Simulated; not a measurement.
# Cl2F2Ti2, a composed functional: a self-consistent calculation at fixed positions

Program: an electronic-structure code (development build), plane waves with its own PAW datasets. The cell is a known structure type with other elements put in, at an estimated volume. It was generated, and needn't be a real material.

## Input

Lengths are in Å, energies in eV and positions fractional. Keys for the starting density, mixing and convergence are left out.

```yaml
crystal:
  lattice:
    - [3.98765972, 0.0, 0.0]
    - [0.0, 3.29992273, 0.0]
    - [0.0, 0.0, 7.90340633]
  atoms:
    - { symbol: Cl, position: [0.0, 0.0, 0.33], spin: 0.0 }
    - { symbol: Cl, position: [0.5, 0.5, 0.67], spin: 0.0 }
    - { symbol: F, position: [0.0, 0.0, 0.95], spin: 0.0 }
    - { symbol: F, position: [0.5, 0.5, 0.05], spin: 0.0 }
    - { symbol: Ti, position: [0.0, 0.5, 0.1], spin: 1.0 }
    - { symbol: Ti, position: [0.5, 0.0, 0.9], spin: -1.0 }
kpoints:
  mp_grid: { grid: [5, 6, 3], shift: [0, 0, 0] }
magnetization:
  spin_polarized: true
scf:
  occupations: { method: fermi_dirac }
hamiltonian:
  pseudopotentials: { kind: paw }
  xc:
    exchange: pbe
    correlation: pbe
    exx: { coeff: 0.232, omega: 0.108 }
basis:
  ecutwfc: 420
```

## Result

- Free energy: -8781.4010 eV per cell, -1463.5668 eV per atom (its zero depends on the PAW datasets)
- Energy extrapolated to zero smearing: -8781.4010 eV per cell
- Valence electrons: 52
- k-points at the start of the run: 24
- Spin: collinear
- Total spin moment of the cell: about 0.0 μB

Electrons near each atom are the smooth valence density's integral over a sphere (radii in Å: Cl 1.28, F 0.96, Ti 1.40). The spheres may overlap, only waves up to 11 Å⁻¹ are summed, and the values aren't ionic charges. The spin moments are the program's own, from other spheres that don't overlap.

| Atom | Electrons | Spin moment, μB |
|---|---|---|
| Cl 1 | 6.28 | 0.01 |
| Cl 2 | 6.28 | -0.01 |
| F 3 | 6.88 | 0.01 |
| F 4 | 6.88 | -0.01 |
| Ti 5 | 11.38 | 1.26 |
| Ti 6 | 11.38 | -1.26 |

Long-wave Fourier components of the smooth valence density, as its integral over the cell times exp(-iG·r), in electrons:

| h k l | d, Å | Re | Im |
|---|---|---|---|
| 0 0 1 | 7.903 | 24.2 | 0.00 |
| 1 0 0 | 3.988 | 0.00 | 0.02 |
| 0 0 2 | 3.952 | 9.97 | 0.00 |
| 1 0 1 | 3.560 | 0.00 | -13.7 |
| 1 0 -1 | 3.560 | 0.00 | 13.8 |
| 0 1 1 | 3.045 | 0.00 | 5.65 |
| 0 1 -1 | 3.045 | 0.00 | -5.65 |
| 1 0 2 | 2.807 | 0.00 | -1.92 |
| 1 0 -2 | 2.807 | 0.00 | 2.07 |
| 0 0 3 | 2.635 | 7.57 | 0.00 |
| 1 1 0 | 2.542 | 2.31 | 0.00 |
| 1 -1 0 | 2.542 | 2.31 | 0.00 |
| 0 1 2 | 2.533 | 0.00 | 22.3 |
| 0 1 -2 | 2.533 | 0.00 | -22.3 |

This state isn't known to be the ground state.
